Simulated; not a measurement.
# Rh2BaB2, r2SCAN: a self-consistent calculation at fixed positions

Program: an electronic-structure code (development build), plane waves with its own PAW datasets. The cell is a slab in vacuum. It was generated, and needn't be a real material.

## Input

Lengths are in Å, energies in eV and positions fractional. Keys for the starting density, mixing and convergence are left out.

```yaml
crystal:
  lattice:
    - [8.331176, 0.0, 0.0]
    - [0.62991, -3.845761, 0.0]
    - [0.0, 0.0, 13.609896]
  atoms:
    - { symbol: Rh, position: [0.462575, 0.765439, 0.020899] }
    - { symbol: Rh, position: [0.291542, 0.369099, 0.122485] }
    - { symbol: Ba, position: [0.702344, 0.181916, 0.172333] }
    - { symbol: B, position: [0.049984, 0.504903, 0.180242] }
    - { symbol: B, position: [0.362573, 0.839418, 0.17103] }
kpoints:
  mp_grid: { grid: [3, 5, 1], shift: [0.0, 0.5, 0.0] }
magnetization:
  spin_polarized: false
scf:
  occupations: { method: fermi_dirac }
  lower_state_search: "off"
hamiltonian:
  pseudopotentials: { kind: paw }
  xc: r2scan
basis:
  ecutwfc: 500
```

## Result

- Free energy: -19101.8402 eV per cell, -3820.3680 eV per atom (its zero depends on the PAW datasets)
- Energy extrapolated to zero smearing: -19101.7935 eV per cell
- Valence electrons: 50
- k-points at the start of the run: 8
- Spin: not polarised

Electrons near each atom are the smooth valence density's integral over a sphere (radii in Å: Rh 1.40, Ba 1.40, B 1.15). The spheres may overlap, only waves up to 11 Å⁻¹ are summed, and the values aren't ionic charges.

| Atom | Electrons |
|---|---|
| Rh 1 | 16.05 |
| Rh 2 | 16.29 |
| Ba 3 | 7.32 |
| B 4 | 2.19 |
| B 5 | 2.56 |

Long-wave Fourier components of the smooth valence density, as its integral over the cell times exp(-iG·r), in electrons:

| h k l | d, Å | Re | Im |
|---|---|---|---|
| 0 0 1 | 13.610 | 35.4 | -27.1 |
| 1 0 0 | 8.222 | -21.2 | -14.3 |
| 1 0 1 | 7.037 | -25.8 | -6.03 |
| 1 0 -1 | 7.037 | -11.8 | -18.2 |
| 0 0 2 | 6.805 | 8.03 | -30.1 |
| 1 0 2 | 5.242 | -24.7 | 3.08 |
| 1 0 -2 | 5.242 | -1.80 | -14.5 |
| 0 0 3 | 4.537 | -6.63 | -14.2 |
| 2 0 0 | 4.111 | -2.68 | 10.4 |
| 1 0 3 | 3.972 | -18.9 | 10.3 |
| 1 0 -3 | 3.972 | 2.20 | -5.23 |
| 2 0 1 | 3.935 | 5.51 | 18.0 |
| 2 0 -1 | 3.935 | -1.49 | 0.58 |
| 0 1 0 | 3.846 | -6.29 | 0.51 |

This state isn't known to be the ground state.
